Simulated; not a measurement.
# SrCo2As2, PBE: a self-consistent calculation at fixed positions

Program: an electronic-structure code (development build), plane waves with its own PAW datasets. The cell is a known structure type with other elements put in, then strained and with its atoms displaced. It was generated, and needn't be a real material.

## Input

Lengths are in Å, energies in eV and positions fractional. Keys for the starting density, mixing and convergence are left out.

```yaml
crystal:
  lattice:
    - [-0.00595, 3.90662, 0.002911]
    - [3.903951, -0.00595, -0.002499]
    - [1.952937, 1.94575, -6.167679]
  atoms:
    - { symbol: Sr, position: [0.996097, 0.99627, 0.007009] }
    - { symbol: Co, position: [0.247242, 0.756608, 0.50252] }
    - { symbol: Co, position: [0.7502, 0.252141, 0.506636] }
    - { symbol: As, position: [0.347818, 0.352524, 0.277462] }
    - { symbol: As, position: [0.642169, 0.654862, 0.717587] }
kpoints:
  mp_grid: { grid: [5, 5, 3], shift: [0.5, 0.0, 0.5] }
magnetization:
  spin_polarized: false
scf:
  occupations: { method: fermi_dirac }
  lower_state_search: "off"
hamiltonian:
  pseudopotentials: { kind: paw }
  xc: pbe
basis:
  ecutwfc: 420
```

## Result

- Free energy: -23511.7380 eV per cell, -4702.3476 eV per atom (its zero depends on the PAW datasets)
- Energy extrapolated to zero smearing: -23511.6641 eV per cell
- Valence electrons: 74
- k-points at the start of the run: 38
- Spin: not polarised

Electrons near each atom are the smooth valence density's integral over a sphere (radii in Å: Sr 1.40, Co 1.39, As 1.40). The spheres may overlap, only waves up to 11 Å⁻¹ are summed, and the values aren't ionic charges.

| Atom | Electrons |
|---|---|
| Sr 1 | 8.11 |
| Co 2 | 16.86 |
| Co 3 | 16.86 |
| As 4 | 14.30 |
| As 5 | 14.35 |

Long-wave Fourier components of the smooth valence density, as its integral over the cell times exp(-iG·r), in electrons:

| h k l | d, Å | Re | Im |
|---|---|---|---|
| 0 0 1 | 6.168 | -28.5 | 0.47 |
| 1 0 0 | 3.726 | -7.69 | -0.29 |
| 0 1 1 | 3.723 | -10.0 | 0.01 |
| 1 0 1 | 3.723 | -10.2 | -0.82 |
| 0 1 0 | 3.721 | -7.10 | 0.43 |
| 0 0 2 | 3.084 | 11.1 | -2.49 |
| 1 0 -1 | 2.834 | 21.7 | 0.57 |
| 0 1 2 | 2.833 | 20.2 | -0.12 |
| 1 0 2 | 2.830 | 21.5 | 0.72 |
| 0 1 -1 | 2.829 | 21.0 | -0.39 |
| 1 -1 0 | 2.766 | -0.94 | 0.19 |
| 1 1 1 | 2.757 | -1.05 | 1.64 |
| 1 -1 -1 | 2.525 | 23.6 | 1.52 |
| 1 -1 1 | 2.522 | 22.7 | -0.26 |

This state isn't known to be the ground state.
